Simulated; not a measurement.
# Mn3Rh3F3, a composed functional: a self-consistent calculation at fixed positions

Program: an electronic-structure code (development build), plane waves with its own PAW datasets. The cell is a known structure type with other elements put in, at an estimated volume. It was generated, and needn't be a real material.

## Input

Lengths are in Å, energies in eV and positions fractional. Keys for the starting density, mixing and convergence are left out.

```yaml
crystal:
  lattice:
    - [6.061603, 0.0, 0.0]
    - [-3.030801, 5.249505, 0.0]
    - [0.0, 0.0, 3.473125]
  atoms:
    - { symbol: Mn, position: [0.58, 0.0, 0.5] }
    - { symbol: Mn, position: [0.42, 0.42, 0.5] }
    - { symbol: Mn, position: [0.0, 0.58, 0.5] }
    - { symbol: Rh, position: [0.255, 0.0, 0.0] }
    - { symbol: Rh, position: [0.745, 0.745, 0.0] }
    - { symbol: Rh, position: [0.0, 0.255, 0.0] }
    - { symbol: F, position: [0.0, 0.0, 0.5] }
    - { symbol: F, position: [0.3333, 0.6667, 0.0] }
    - { symbol: F, position: [0.6667, 0.3333, 0.0] }
kpoints:
  mp_grid: { grid: [4, 4, 5], shift: [0.0, 0.0, 0.5] }
magnetization:
  spin_polarized: false
scf:
  occupations: { method: gaussian, width: 0.1198 }
  lower_state_search: "off"
hamiltonian:
  pseudopotentials: { kind: paw }
  xc:
    exchange: { pbe: { weight: 1.0, kappa: 0.989, mu: 0.2661 } }
    correlation: pbe
basis:
  ecutwfc: 420
```

## Result

- Free energy: -33497.9840 eV per cell, -3721.9982 eV per atom (its zero depends on the PAW datasets)
- Energy extrapolated to zero smearing: -33497.8970 eV per cell
- Valence electrons: 117
- k-points at the start of the run: 21
- Spin: not polarised

Electrons near each atom are the smooth valence density's integral over a sphere (radii in Å: Mn 1.40, Rh 1.40, F 0.96). The spheres may overlap, only waves up to 11 Å⁻¹ are summed, and the values aren't ionic charges.

| Atom | Electrons |
|---|---|
| Mn 1 | 14.18 |
| Mn 2 | 14.18 |
| Mn 3 | 14.18 |
| Rh 4 | 16.21 |
| Rh 5 | 16.21 |
| Rh 6 | 16.21 |
| F 7 | 6.72 |
| F 8 | 6.68 |
| F 9 | 6.68 |

Long-wave Fourier components of the smooth valence density, as its integral over the cell times exp(-iG·r), in electrons:

| h k l | d, Å | Re | Im |
|---|---|---|---|
| 0 1 0 | 5.250 | 3.68 | 0.00 |
| 1 0 0 | 5.250 | 3.68 | 0.00 |
| 1 -1 0 | 5.250 | 3.67 | 0.00 |
| 0 0 1 | 3.473 | 7.65 | 0.00 |
| 1 1 0 | 3.031 | -8.05 | -3.46 |
| 1 -2 0 | 3.031 | -8.05 | -3.46 |
| 2 -1 0 | 3.031 | -8.05 | 3.46 |
| 0 1 1 | 2.897 | 6.84 | 0.00 |
| 0 1 -1 | 2.897 | 6.84 | 0.00 |
| 1 0 1 | 2.897 | 6.84 | 0.00 |
| 1 0 -1 | 2.897 | 6.84 | 0.00 |
| 1 -1 1 | 2.897 | 6.84 | 0.00 |
| 1 -1 -1 | 2.897 | 6.84 | 0.00 |
| 0 2 0 | 2.625 | 10.3 | 0.00 |

This state isn't known to be the ground state.
